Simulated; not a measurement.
# N2SbTh2, a composed functional: a self-consistent calculation at fixed positions

Program: an electronic-structure code (development build), plane waves with its own PAW datasets. The cell is strained, with displaced atoms. It was generated, and needn't be a real material.

## Input

Lengths are in Å, energies in eV and positions fractional. Keys for the starting density, mixing and convergence are left out.

```yaml
crystal:
  lattice:
    - [0.039505, 4.177417, 0.051481]
    - [4.062764, 0.039505, 0.02727]
    - [2.005437, 2.022193, -6.937195]
  atoms:
    - { symbol: "N", position: [0.250027, 0.797011, 0.452372] }
    - { symbol: "N", position: [0.773614, 0.262384, 0.481734] }
    - { symbol: Sb, position: [0.986453, 0.974485, 0.013505] }
    - { symbol: Th, position: [0.320373, 0.379503, 0.313244] }
    - { symbol: Th, position: [0.695197, 0.665087, 0.684358] }
kpoints:
  mp_grid: { grid: [3, 3, 2], shift: [0, 0, 0] }
magnetization:
  spin_polarized: false
scf:
  occupations: { method: fermi_dirac }
hamiltonian:
  pseudopotentials: { kind: paw }
  xc: { exchange: pbe, correlation: pbe, exx: { coeff: 0.115 } }
basis:
  ecutwfc: 420
```

## Result

The hybrid ran on the mesh above. Its free energy and density were then corrected to a 5×5×3 mesh, by adding the change that a PBE run showed between the two meshes.

- Free energy: -33726.5310 eV per cell, -6745.3062 eV per atom (its zero depends on the PAW datasets)
- Valence electrons: 49
- k-points at the start of the run: 10
- Spin: not polarised

Electrons near each atom are the smooth valence density's integral over a sphere (radii in Å: N 1.02, Sb 1.40, Th 1.40). The spheres may overlap, only waves up to 11 Å⁻¹ are summed, and the values aren't ionic charges.

| Atom | Electrons |
|---|---|
| N 1 | 4.94 |
| N 2 | 4.88 |
| Sb 3 | 13.06 |
| Th 4 | 8.75 |
| Th 5 | 8.44 |

Long-wave Fourier components of the smooth valence density, as its integral over the cell times exp(-iG·r), in electrons:

| h k l | d, Å | Re | Im |
|---|---|---|---|
| 0 0 1 | 6.974 | -3.49 | -3.24 |
| 1 0 0 | 4.028 | 6.93 | 1.03 |
| 1 0 1 | 3.974 | 1.12 | 0.24 |
| 0 1 0 | 3.914 | 4.34 | 2.53 |
| 0 1 1 | 3.886 | 5.22 | 1.65 |
| 0 0 2 | 3.487 | 10.1 | 1.41 |
| 1 0 -1 | 3.145 | 17.6 | 0.99 |
| 0 1 -1 | 3.079 | 15.2 | 1.53 |
| 1 0 2 | 3.070 | 18.2 | -0.33 |
| 0 1 2 | 3.040 | 16.2 | -1.13 |
| 1 1 1 | 2.940 | 8.88 | 0.45 |
| 1 -1 0 | 2.885 | 8.61 | -0.76 |
| 1 1 0 | 2.735 | 11.2 | 0.93 |
| 1 1 2 | 2.683 | 12.4 | 1.84 |

This state isn't known to be the ground state.
